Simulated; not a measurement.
# Pt4Be6, PBE: a self-consistent calculation at fixed positions

Program: an electronic-structure code (development build), plane waves with its own PAW datasets. The cell is a known structure type with other elements put in, then strained and with its atoms displaced. It was generated, and needn't be a real material.

## Input

Lengths are in Å, energies in eV and positions fractional. Keys for the starting density, mixing and convergence are left out.

```yaml
crystal:
  lattice:
    - [5.09662, 0.024108, 0.020507]
    - [2.518625, -6.151809, -0.063276]
    - [1.266309, -0.03911, -3.807236]
  atoms:
    - { symbol: Pt, position: [0.114459, 0.780767, 0.004423] }
    - { symbol: Pt, position: [0.902709, 0.2158, 0.99696] }
    - { symbol: Pt, position: [0.493457, 0.499569, 0.499732] }
    - { symbol: Pt, position: [0.002965, 0.506106, 0.493014] }
    - { symbol: Be, position: [0.686431, 0.009056, 0.511701] }
    - { symbol: Be, position: [0.308327, 0.996505, 0.473721] }
    - { symbol: Be, position: [0.554132, 0.245399, 0.815409] }
    - { symbol: Be, position: [0.202601, 0.242595, 0.179578] }
    - { symbol: Be, position: [0.443089, 0.763038, 0.184953] }
    - { symbol: Be, position: [0.790214, 0.757971, 0.831745] }
kpoints:
  mp_grid: { grid: [4, 3, 5], shift: [0.5, 0.0, 0.5] }
magnetization:
  spin_polarized: false
scf:
  occupations: { method: gaussian, width: 0.1893 }
  lower_state_search: "off"
hamiltonian:
  pseudopotentials: { kind: paw }
  xc: pbe
basis:
  ecutwfc: 420
```

## Result

- Free energy: -50640.1939 eV per cell, -5064.0194 eV per atom (its zero depends on the PAW datasets)
- Energy extrapolated to zero smearing: -50640.1581 eV per cell
- Valence electrons: 84
- k-points at the start of the run: 30
- Spin: not polarised

Electrons near each atom are the smooth valence density's integral over a sphere (radii in Å: Pt 1.40, Be 1.31). The spheres may overlap, only waves up to 11 Å⁻¹ are summed, and the values aren't ionic charges.

| Atom | Electrons |
|---|---|
| Pt 1 | 17.30 |
| Pt 2 | 17.26 |
| Pt 3 | 17.39 |
| Pt 4 | 17.39 |
| Be 5 | 2.01 |
| Be 6 | 2.08 |
| Be 7 | 3.09 |
| Be 8 | 3.13 |
| Be 9 | 3.21 |
| Be 10 | 2.86 |

Long-wave Fourier components of the smooth valence density, as its integral over the cell times exp(-iG·r), in electrons:

| h k l | d, Å | Re | Im |
|---|---|---|---|
| 0 1 0 | 6.162 | -21.9 | 0.57 |
| 1 0 0 | 4.532 | 19.9 | -2.10 |
| 1 1 0 | 4.482 | 19.3 | 0.41 |
| 0 0 1 | 3.812 | -0.19 | -0.84 |
| 1 1 1 | 3.454 | 16.9 | -1.56 |
| 1 0 1 | 3.436 | 16.8 | -0.86 |
| 0 1 1 | 3.276 | 27.5 | 0.10 |
| 0 1 -1 | 3.208 | 25.8 | -0.68 |
| 1 -1 0 | 3.159 | -9.90 | 0.87 |
| 1 2 0 | 3.107 | -10.4 | -1.30 |
| 0 2 0 | 3.081 | 0.53 | -1.20 |
| 1 2 1 | 2.716 | -7.79 | 1.32 |
| 1 -1 1 | 2.689 | -7.72 | 0.91 |
| 1 0 -1 | 2.579 | 15.9 | 0.25 |

This state isn't known to be the ground state.
